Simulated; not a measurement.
# Pt5AsMnNbF3, r2SCAN: a self-consistent calculation at fixed positions

Program: an electronic-structure code (development build), plane waves with its own PAW datasets. The cell is a stack of two films. It was generated, and needn't be a real material.

## Input

Lengths are in Å, energies in eV and positions fractional. Keys for the starting density, mixing and convergence are left out.

```yaml
crystal:
  lattice:
    - [3.892502, -0.018865, -0.015063]
    - [0.018865, -3.871261, -0.011987]
    - [-0.044352, 0.035296, 11.401401]
  atoms:
    - { symbol: Pt, position: [0.404823, 0.491935, 0.098597] }
    - { symbol: Pt, position: [0.913091, 0.924169, 0.077782] }
    - { symbol: Pt, position: [0.424733, 0.477438, 0.361941] }
    - { symbol: Pt, position: [0.930917, 0.888522, 0.364153] }
    - { symbol: Pt, position: [0.901495, 0.429099, 0.540819] }
    - { symbol: As, position: [0.935581, 0.43792, 0.226833] }
    - { symbol: Mn, position: [0.461566, 0.960402, 0.529853] }
    - { symbol: Nb, position: [0.858588, 0.065819, 0.871534] }
    - { symbol: F, position: [0.843127, 0.576366, 0.882724] }
    - { symbol: F, position: [0.401591, 0.089131, 0.872907] }
    - { symbol: F, position: [0.855657, 0.136706, 0.706404] }
kpoints:
  mp_grid: { grid: [5, 5, 2], shift: [0.5, 0.0, 0.0] }
magnetization:
  spin_polarized: true
scf:
  occupations: { method: fermi_dirac, width: 0.1105 }
hamiltonian:
  pseudopotentials: { kind: paw }
  xc: r2scan
total_charge: -2
basis:
  ecutwfc: 500
```

## Result

- Free energy: -78413.5886 eV per cell, -7128.5081 eV per atom (its zero depends on the PAW datasets)
- Energy extrapolated to zero smearing: -78413.5018 eV per cell
- Valence electrons: 156
- k-points at the start of the run: 26
- Spin: collinear
- Total spin moment of the cell: about -3.4 μB

Electrons near each atom are the smooth valence density's integral over a sphere (radii in Å: Pt 1.40, As 1.40, Mn 1.40, Nb 1.40, F 0.96). The spheres may overlap, only waves up to 11 Å⁻¹ are summed, and the values aren't ionic charges. The spin moments are the program's own, from other spheres that don't overlap.

| Atom | Electrons | Spin moment, μB |
|---|---|---|
| Pt 1 | 17.34 | 0.02 |
| Pt 2 | 17.44 | -0.01 |
| Pt 3 | 17.48 | -0.12 |
| Pt 4 | 17.50 | -0.10 |
| Pt 5 | 17.20 | -0.22 |
| As 6 | 14.99 | 0.00 |
| Mn 7 | 14.33 | -4.11 |
| Nb 8 | 12.67 | 0.52 |
| F 9 | 6.92 | 0.04 |
| F 10 | 6.94 | 0.04 |
| F 11 | 6.84 | 0.00 |

Long-wave Fourier components of the smooth valence density, as its integral over the cell times exp(-iG·r), in electrons:

| h k l | d, Å | Re | Im |
|---|---|---|---|
| 0 0 1 | 11.401 | -5.62 | -26.8 |
| 0 0 2 | 5.700 | 17.1 | 6.82 |
| 1 0 0 | 3.892 | 18.0 | 21.3 |
| 0 1 0 | 3.871 | -4.11 | -3.48 |
| 0 0 3 | 3.800 | -14.0 | -3.36 |
| 1 0 -1 | 3.692 | 13.3 | 3.39 |
| 1 0 1 | 3.675 | -3.62 | -1.84 |
| 0 1 -1 | 3.672 | -6.94 | -21.8 |
| 0 1 1 | 3.659 | 14.8 | 23.9 |
| 1 0 -2 | 3.226 | -8.67 | -1.35 |
| 0 1 -2 | 3.212 | 11.9 | -0.57 |
| 1 0 2 | 3.203 | -12.8 | -3.67 |
| 0 1 2 | 3.193 | 5.11 | 16.5 |
| 0 0 4 | 2.850 | -25.2 | -27.6 |

This state isn't known to be the ground state.
